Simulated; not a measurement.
# S4Rb2I2Pd, PBE: a self-consistent calculation at fixed positions

Program: an electronic-structure code (development build), plane waves with its own PAW datasets. The cell is a known structure type with other elements put in, then strained and with its atoms displaced. It was generated, and needn't be a real material.

## Input

Lengths are in Å, energies in eV and positions fractional. Keys for the starting density, mixing and convergence are left out.

```yaml
crystal:
  lattice:
    - [-4.071525, 4.0842, 4.300333]
    - [4.123699, -3.98081, 4.252596]
    - [3.901061, 3.810346, -4.203967]
  atoms:
    - { symbol: S, position: [0.189084, 0.18293, 0.39297] }
    - { symbol: S, position: [0.232027, 0.809102, 0.010061] }
    - { symbol: S, position: [0.827753, 0.818636, 0.601785] }
    - { symbol: S, position: [0.794134, 0.213164, 0.994759] }
    - { symbol: Rb, position: [0.248971, 0.750165, 0.505843] }
    - { symbol: Rb, position: [0.737491, 0.237457, 0.493078] }
    - { symbol: I, position: [0.366922, 0.34579, 0.030449] }
    - { symbol: I, position: [0.626837, 0.634956, 0.968] }
    - { symbol: Pd, position: [0.002642, 0.999596, 0.985704] }
kpoints:
  mp_grid: { grid: [3, 3, 3], shift: [0.5, 0.0, 0.0] }
magnetization:
  spin_polarized: false
scf:
  occupations: { method: fermi_dirac }
  lower_state_search: "off"
hamiltonian:
  pseudopotentials: { kind: paw }
  xc: pbe
basis:
  ecutwfc: 420
```

## Result

- Free energy: -32142.4632 eV per cell, -3571.3848 eV per atom (its zero depends on the PAW datasets)
- Energy extrapolated to zero smearing: -32142.2523 eV per cell
- Valence electrons: 94
- k-points at the start of the run: 14
- Spin: not polarised

Electrons near each atom are the smooth valence density's integral over a sphere (radii in Å: S 1.32, Rb 1.40, I 1.40, Pd 1.40). The spheres may overlap, only waves up to 11 Å⁻¹ are summed, and the values aren't ionic charges.

| Atom | Electrons |
|---|---|
| S 1 | 5.17 |
| S 2 | 5.09 |
| S 3 | 5.30 |
| S 4 | 5.08 |
| Rb 5 | 7.45 |
| Rb 6 | 7.45 |
| I 7 | 15.05 |
| I 8 | 15.04 |
| Pd 9 | 17.66 |

Long-wave Fourier components of the smooth valence density, as its integral over the cell times exp(-iG·r), in electrons:

| h k l | d, Å | Re | Im |
|---|---|---|---|
| 0 1 0 | 5.887 | 5.53 | -1.25 |
| 1 0 0 | 5.870 | 1.47 | -1.04 |
| 1 0 -1 | 5.812 | 4.78 | -2.19 |
| 1 -1 0 | 5.748 | 31.5 | -1.88 |
| 0 1 -1 | 5.727 | 7.35 | -2.26 |
| 0 0 1 | 5.506 | 31.7 | 1.21 |
| 1 1 -1 | 4.275 | 9.45 | -4.74 |
| 1 -1 -1 | 4.009 | 36.7 | -2.24 |
| 1 -1 1 | 3.944 | 35.4 | 0.59 |
| 2 0 -1 | 3.445 | 17.0 | -0.87 |
| 1 1 0 | 3.420 | 20.9 | -0.37 |
| 0 2 -1 | 3.416 | 13.6 | -0.96 |
| 1 -2 0 | 3.348 | -1.69 | 0.57 |
| 2 -1 -1 | 3.347 | -3.72 | -1.02 |

This state isn't known to be the ground state.
